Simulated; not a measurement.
# CoSe, r2SCAN: a self-consistent calculation at fixed positions

Program: an electronic-structure code (development build), plane waves with its own PAW datasets. The cell is a known structure type with other elements put in, then strained and with its atoms displaced. It was generated, and needn't be a real material.

## Input

Lengths are in Å, energies in eV and positions fractional. Keys for the starting density, mixing and convergence are left out.

```yaml
crystal:
  lattice:
    - [-0.026555, 2.551624, 2.581795]
    - [2.476465, 0.049186, 2.506053]
    - [2.449224, 2.448642, 0.076427]
  atoms:
    - { symbol: Co, position: [0.531363, 0.535294, 0.433925] }
    - { symbol: Se, position: [0.063774, 0.965519, 0.985646] }
kpoints:
  mp_grid: { grid: [6, 6, 6], shift: [0.5, 0.0, 0.0] }
magnetization:
  spin_polarized: true
scf:
  occupations: { method: fermi_dirac }
hamiltonian:
  pseudopotentials: { kind: paw }
  xc: r2scan
basis:
  ecutwfc: 500
```

## Result

- Free energy: -10609.6769 eV per cell, -5304.8384 eV per atom (its zero depends on the PAW datasets)
- Energy extrapolated to zero smearing: -10609.6532 eV per cell
- Valence electrons: 33
- k-points at the start of the run: 108
- Spin: collinear
- Total spin moment of the cell: about 1.1 μB

Electrons near each atom are the smooth valence density's integral over a sphere (radii in Å: Co 1.39, Se 1.40). The spheres may overlap, only waves up to 11 Å⁻¹ are summed, and the values aren't ionic charges. The spin moments are the program's own, from other spheres that don't overlap.

| Atom | Electrons | Spin moment, μB |
|---|---|---|
| Co 1 | 16.69 | 1.18 |
| Se 2 | 15.32 | -0.10 |

Long-wave Fourier components of the smooth valence density, as the integral over the cell of the density times exp(-iG·r), in electrons:

| h k l | d, Å | Re | Im |
|---|---|---|---|
| 1 0 0 | 2.948 | -2.35 | -1.79 |
| 1 1 1 | 2.906 | -1.78 | -0.97 |
| 0 1 0 | 2.832 | -1.69 | 5.01 |
| 0 0 1 | 2.790 | -0.76 | -4.00 |
| 1 1 0 | 2.502 | 19.7 | -6.38 |
| 0 1 1 | 2.476 | 20.1 | 5.00 |
| 1 0 1 | 2.472 | 20.0 | -0.39 |
| 2 1 1 | 1.815 | 14.8 | -5.08 |
| 1 -1 0 | 1.768 | 14.1 | -3.72 |
| 1 2 1 | 1.761 | 15.1 | -1.09 |
| 1 0 -1 | 1.759 | 13.0 | -8.11 |
| 1 1 2 | 1.730 | 14.4 | 3.35 |
| 0 1 -1 | 1.707 | 13.2 | -4.12 |
| 2 1 0 | 1.534 | -1.23 | 1.01 |

This state isn't known to be the ground state.
